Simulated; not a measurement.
# Pt4Hg2Se6, PBE: a self-consistent calculation at fixed positions

Program: an electronic-structure code (development build), plane waves with its own PAW datasets. The cell is strained, with displaced atoms. It was generated, and needn't be a real material.

## Input

Lengths are in Å, energies in eV and positions fractional. Keys for the starting density, mixing and convergence are left out.

```yaml
crystal:
  lattice:
    - [7.205552, 0.163595, 0.058563]
    - [0.163595, 7.235159, 0.108736]
    - [0.042206, 0.078366, 5.18409]
  atoms:
    - { symbol: Pt, position: [0.993131, 0.002314, 0.001542] }
    - { symbol: Pt, position: [0.50455, 0.999878, 0.996005] }
    - { symbol: Pt, position: [0.995075, 0.505218, 0.997812] }
    - { symbol: Pt, position: [0.499691, 0.498676, 0.998648] }
    - { symbol: Hg, position: [0.336253, 0.665342, 0.349439] }
    - { symbol: Hg, position: [0.662714, 0.330449, 0.650394] }
    - { symbol: Se, position: [0.819397, 0.181176, 0.238222] }
    - { symbol: Se, position: [0.81484, 0.64199, 0.250982] }
    - { symbol: Se, position: [0.358639, 0.1827, 0.251767] }
    - { symbol: Se, position: [0.182041, 0.821494, 0.752233] }
    - { symbol: Se, position: [0.630868, 0.82092, 0.752991] }
    - { symbol: Se, position: [0.180045, 0.362912, 0.756201] }
kpoints:
  mp_grid: { grid: [3, 3, 4], shift: [0.5, 0.5, 0.0] }
magnetization:
  spin_polarized: false
scf:
  occupations: { method: gaussian, width: 0.0722 }
  lower_state_search: "off"
hamiltonian:
  pseudopotentials: { kind: paw }
  xc: pbe
basis:
  ecutwfc: 420
```

## Result

- Free energy: -110524.7655 eV per cell, -9210.3971 eV per atom (its zero depends on the PAW datasets)
- Energy extrapolated to zero smearing: -110524.7555 eV per cell
- Valence electrons: 208
- k-points at the start of the run: 19
- Spin: not polarised

Electrons near each atom are the smooth valence density's integral over a sphere (radii in Å: Pt 1.40, Hg 1.40, Se 1.40). The spheres may overlap, only waves up to 11 Å⁻¹ are summed, and the values aren't ionic charges.

| Atom | Electrons |
|---|---|
| Pt 1 | 17.19 |
| Pt 2 | 17.62 |
| Pt 3 | 17.60 |
| Pt 4 | 16.94 |
| Hg 5 | 18.64 |
| Hg 6 | 18.65 |
| Se 7 | 15.25 |
| Se 8 | 15.40 |
| Se 9 | 15.27 |
| Se 10 | 15.10 |
| Se 11 | 15.59 |
| Se 12 | 15.39 |

Long-wave Fourier components of the smooth valence density, as the integral over the cell of the density times exp(-iG·r), in electrons:

| h k l | d, Å | Re | Im |
|---|---|---|---|
| 0 1 0 | 7.227 | -11.9 | -0.03 |
| 1 0 0 | 7.199 | -13.8 | 1.06 |
| 1 1 0 | 5.219 | 8.15 | 0.64 |
| 0 0 1 | 5.182 | 42.2 | 0.57 |
| 1 -1 0 | 4.990 | -10.4 | 1.18 |
| 0 1 1 | 4.271 | 4.29 | -0.15 |
| 1 0 1 | 4.237 | 15.8 | 1.03 |
| 1 0 -1 | 4.176 | 4.04 | 2.68 |
| 0 1 -1 | 4.153 | 14.1 | -0.88 |
| 1 1 1 | 3.738 | -16.5 | 0.29 |
| 1 1 -1 | 3.619 | -15.9 | 0.93 |
| 0 2 0 | 3.614 | 0.58 | -0.62 |
| 1 -1 -1 | 3.612 | 12.3 | 3.90 |
| 2 0 0 | 3.600 | 2.08 | 0.50 |

This state isn't known to be the ground state.
